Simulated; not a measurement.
# H8, r2SCAN: a self-consistent calculation at fixed positions

Program: an electronic-structure code (development build), plane waves with its own PAW datasets. The cell is a known structure type with other elements put in, at an estimated volume, with no exact symmetry. It was generated, and needn't be a real material.

## Input

Lengths are in Å, energies in eV and positions fractional. Keys for the starting density, mixing and convergence are left out.

```yaml
crystal:
  lattice:
    - [3.7609452, -0.00137442, 0.00166993]
    - [-0.00137442, 3.75755476, 0.0043335]
    - [0.00166993, 0.0043335, 3.75543958]
  atoms:
    - { symbol: H, position: [0.01413, 0.003201, 0.999401] }
    - { symbol: H, position: [0.49768, 0.462912, 0.526847] }
    - { symbol: H, position: [0.998836, 0.517413, 0.253842] }
    - { symbol: H, position: [0.039898, 0.480149, 0.735163] }
    - { symbol: H, position: [0.209986, 0.02242, 0.49103] }
    - { symbol: H, position: [0.725781, 0.010584, 0.517335] }
    - { symbol: H, position: [0.527835, 0.743194, 0.994587] }
    - { symbol: H, position: [0.507987, 0.257981, 0.965916] }
kpoints:
  mp_grid: { grid: [5, 5, 5], shift: [0.5, 0.0, 0.0] }
magnetization:
  spin_polarized: false
scf:
  occupations: { method: fermi_dirac }
  lower_state_search: "off"
hamiltonian:
  pseudopotentials: { kind: paw }
  xc: r2scan
basis:
  ecutwfc: 500
```

## Result

- Free energy: -113.4341 eV per cell, -14.1793 eV per atom (its zero depends on the PAW datasets)
- Energy extrapolated to zero smearing: -113.4108 eV per cell
- Valence electrons: 8
- k-points at the start of the run: 63
- Spin: not polarised

Electrons near each atom are the smooth valence density's integral over a sphere (radii in Å: H 0.66). The spheres may overlap, only waves up to 11 Å⁻¹ are summed, and the values aren't ionic charges.

| Atom | Electrons |
|---|---|
| H 1 | 0.42 |
| H 2 | 0.41 |
| H 3 | 0.42 |
| H 4 | 0.41 |
| H 5 | 0.41 |
| H 6 | 0.42 |
| H 7 | 0.42 |
| H 8 | 0.41 |

Long-wave Fourier components of the smooth valence density, as its integral over the cell times exp(-iG·r), in electrons:

| h k l | d, Å | Re | Im |
|---|---|---|---|
| 1 0 0 | 3.761 | 0.07 | -0.07 |
| 0 1 0 | 3.757 | -0.04 | -0.33 |
| 0 0 1 | 3.755 | -0.08 | 0.32 |
| 0 1 1 | 2.659 | 0.22 | 0.19 |
| 1 -1 0 | 2.659 | 0.22 | 0.00 |
| 1 0 1 | 2.659 | -0.08 | -0.18 |
| 1 1 0 | 2.657 | 0.00 | 0.19 |
| 1 0 -1 | 2.656 | -0.15 | 0.34 |
| 0 1 -1 | 2.653 | -0.23 | 0.31 |
| 1 1 1 | 2.171 | -0.11 | -0.10 |
| 1 -1 -1 | 2.171 | 0.27 | -0.06 |
| 1 -1 1 | 2.169 | -0.06 | 0.12 |
| 1 1 -1 | 2.167 | 0.21 | -0.27 |
| 2 0 0 | 1.881 | 1.11 | -0.51 |

This state isn't known to be the ground state.
